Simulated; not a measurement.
# N2Cu2O2C2, PBE0: a self-consistent calculation at fixed positions

Program: an electronic-structure code (development build), plane waves with its own PAW datasets. The cell is a known structure type with other elements put in, at an estimated volume. It was generated, and needn't be a real material.

## Input

Lengths are in Å, energies in eV and positions fractional. Keys for the starting density, mixing and convergence are left out.

```yaml
crystal:
  lattice:
    - [5.115153, 0.0, 0.0]
    - [0.0, 5.955373, 0.0]
    - [0.0, 0.0, 3.192648]
  atoms:
    - { symbol: "N", position: [0.7865, 0.25, 0.2211] }
    - { symbol: "N", position: [0.2135, 0.75, 0.7789] }
    - { symbol: Cu, position: [0.0, 0.0, 0.0] }
    - { symbol: Cu, position: [0.0, 0.5, 0.0] }
    - { symbol: O, position: [0.3772, 0.25, 0.4415] }
    - { symbol: O, position: [0.6228, 0.75, 0.5585] }
    - { symbol: C, position: [0.5792, 0.25, 0.3259] }
    - { symbol: C, position: [0.4208, 0.75, 0.6741] }
kpoints:
  mp_grid: { grid: [3, 2, 4], shift: [0, 0, 0] }
magnetization:
  spin_polarized: false
scf:
  occupations: { method: methfessel_paxton, width: 0.1544 }
hamiltonian:
  pseudopotentials: { kind: paw }
  xc: pbe0
basis:
  ecutwfc: 420
```

## Result

The hybrid ran on the mesh above. Its free energy and density were then corrected to a 4×3×6 mesh, by adding the change that a PBE run showed between the two meshes.

- Free energy: -15648.4923 eV per cell, -1956.0615 eV per atom (its zero depends on the PAW datasets)
- Valence electrons: 68
- k-points at the start of the run: 14
- Spin: not polarised

Electrons near each atom are the smooth valence density's integral over a sphere (radii in Å: N 1.02, Cu 1.40, O 0.95, C 1.06). The spheres may overlap, only waves up to 11 Å⁻¹ are summed, and the values aren't ionic charges.

| Atom | Electrons |
|---|---|
| N 1 | 5.66 |
| N 2 | 5.66 |
| Cu 3 | 18.55 |
| Cu 4 | 18.55 |
| O 5 | 6.21 |
| O 6 | 6.21 |
| C 7 | 6.48 |
| C 8 | 6.48 |

Long-wave Fourier components of the smooth valence density, as its integral over the cell times exp(-iG·r), in electrons:

| h k l | d, Å | Re | Im |
|---|---|---|---|
| 1 0 0 | 5.115 | 23.1 | 0.00 |
| 1 1 0 | 3.880 | 3.40 | 0.00 |
| 1 -1 0 | 3.880 | -3.40 | 0.00 |
| 0 0 1 | 3.193 | 20.6 | 0.00 |
| 0 2 0 | 2.978 | 9.10 | 0.00 |
| 0 1 1 | 2.814 | -13.0 | 0.00 |
| 0 1 -1 | 2.814 | 13.0 | 0.00 |
| 1 0 1 | 2.708 | 40.8 | 0.00 |
| 1 0 -1 | 2.708 | 29.5 | 0.00 |
| 1 2 0 | 2.573 | 34.7 | 0.00 |
| 1 -2 0 | 2.573 | 34.7 | 0.00 |
| 2 0 0 | 2.558 | 23.6 | 0.00 |
| 1 1 1 | 2.465 | 8.59 | 0.00 |
| 1 1 -1 | 2.465 | 1.97 | 0.00 |

This state isn't known to be the ground state.
